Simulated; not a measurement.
# SrSnHGaBa2Mn2F8, a composed functional: a self-consistent calculation at fixed positions

Program: an electronic-structure code (development build), plane waves with its own PAW datasets. The cell is a stack of two films. It was generated, and needn't be a real material.

## Input

Lengths are in Å, energies in eV and positions fractional. Keys for the starting density, mixing and convergence are left out.

```yaml
crystal:
  lattice:
    - [6.413572, 0.011509, 0.00903]
    - [0.738241, 4.234458, -0.004612]
    - [0.015219, -0.014455, 10.856026]
  atoms:
    - { symbol: Sr, position: [0.460302, 0.801466, 0.123454] }
    - { symbol: Sn, position: [0.87186, 0.096998, 0.159873] }
    - { symbol: H, position: [0.298395, 0.398584, 0.206796] }
    - { symbol: Ga, position: [0.079526, 0.495302, 0.104553] }
    - { symbol: Ba, position: [0.251877, 0.392374, 0.685742] }
    - { symbol: Ba, position: [0.749975, 0.910136, 0.930128] }
    - { symbol: Mn, position: [0.702512, 0.904749, 0.595339] }
    - { symbol: Mn, position: [0.217359, 0.893256, 0.372573] }
    - { symbol: F, position: [0.991689, 0.897289, 0.698136] }
    - { symbol: F, position: [0.479354, 0.403556, 0.912687] }
    - { symbol: F, position: [0.512295, 0.901148, 0.743003] }
    - { symbol: F, position: [0.014439, 0.389989, 0.873465] }
    - { symbol: F, position: [0.37425, 0.89306, 0.527558] }
    - { symbol: F, position: [0.865823, 0.890751, 0.435337] }
    - { symbol: F, position: [0.686413, 0.39907, 0.586825] }
    - { symbol: F, position: [0.187726, 0.396962, 0.373938] }
kpoints:
  mp_grid: { grid: [3, 4, 2], shift: [0.5, 0.0, 0.5] }
magnetization:
  spin_polarized: false
scf:
  occupations: { method: cold, width: 0.053 }
  lower_state_search: "off"
hamiltonian:
  pseudopotentials: { kind: paw }
  xc: { exchange: r2scan, correlation: pbesol }
basis:
  ecutwfc: 500
```

## Result

- Free energy: -39681.5492 eV per cell, -2480.0968 eV per atom (its zero depends on the PAW datasets)
- Energy extrapolated to zero smearing: -39681.5486 eV per cell
- Valence electrons: 144
- k-points at the start of the run: 12
- Spin: not polarised

Electrons near each atom are the smooth valence density's integral over a sphere (radii in Å: Sr 1.40, Sn 1.40, H 0.66, Ga 1.40, Ba 1.40, Mn 1.40, F 0.96). The spheres may overlap, only waves up to 11 Å⁻¹ are summed, and the values aren't ionic charges.

| Atom | Electrons |
|---|---|
| Sr 1 | 8.10 |
| Sn 2 | 12.49 |
| H 3 | 0.63 |
| Ga 4 | 12.15 |
| Ba 5 | 7.34 |
| Ba 6 | 7.49 |
| Mn 7 | 14.18 |
| Mn 8 | 14.06 |
| F 9 | 6.74 |
| F 10 | 6.72 |
| F 11 | 6.78 |
| F 12 | 6.73 |
| F 13 | 6.76 |
| F 14 | 6.69 |
| F 15 | 6.71 |
| F 16 | 6.71 |

Long-wave Fourier components of the smooth valence density, as its integral over the cell times exp(-iG·r), in electrons:

| h k l | d, Å | Re | Im |
|---|---|---|---|
| 0 0 1 | 10.856 | -9.24 | 2.71 |
| 1 0 0 | 6.316 | 9.38 | -0.40 |
| 1 0 1 | 5.467 | -9.44 | -12.5 |
| 1 0 -1 | 5.452 | 22.4 | 20.4 |
| 0 0 2 | 5.428 | 6.04 | -17.0 |
| 0 1 0 | 4.233 | 18.8 | 13.2 |
| 1 0 2 | 4.123 | 15.7 | 12.0 |
| 1 0 -2 | 4.110 | -27.7 | 5.61 |
| 0 1 -1 | 3.947 | -21.9 | -14.0 |
| 0 1 1 | 3.940 | -22.9 | -15.8 |
| 1 1 0 | 3.838 | -7.33 | 10.9 |
| 1 1 -1 | 3.619 | 2.47 | 15.7 |
| 0 0 3 | 3.619 | -3.11 | -8.01 |
| 1 1 1 | 3.618 | -9.68 | -9.63 |

This state isn't known to be the ground state.
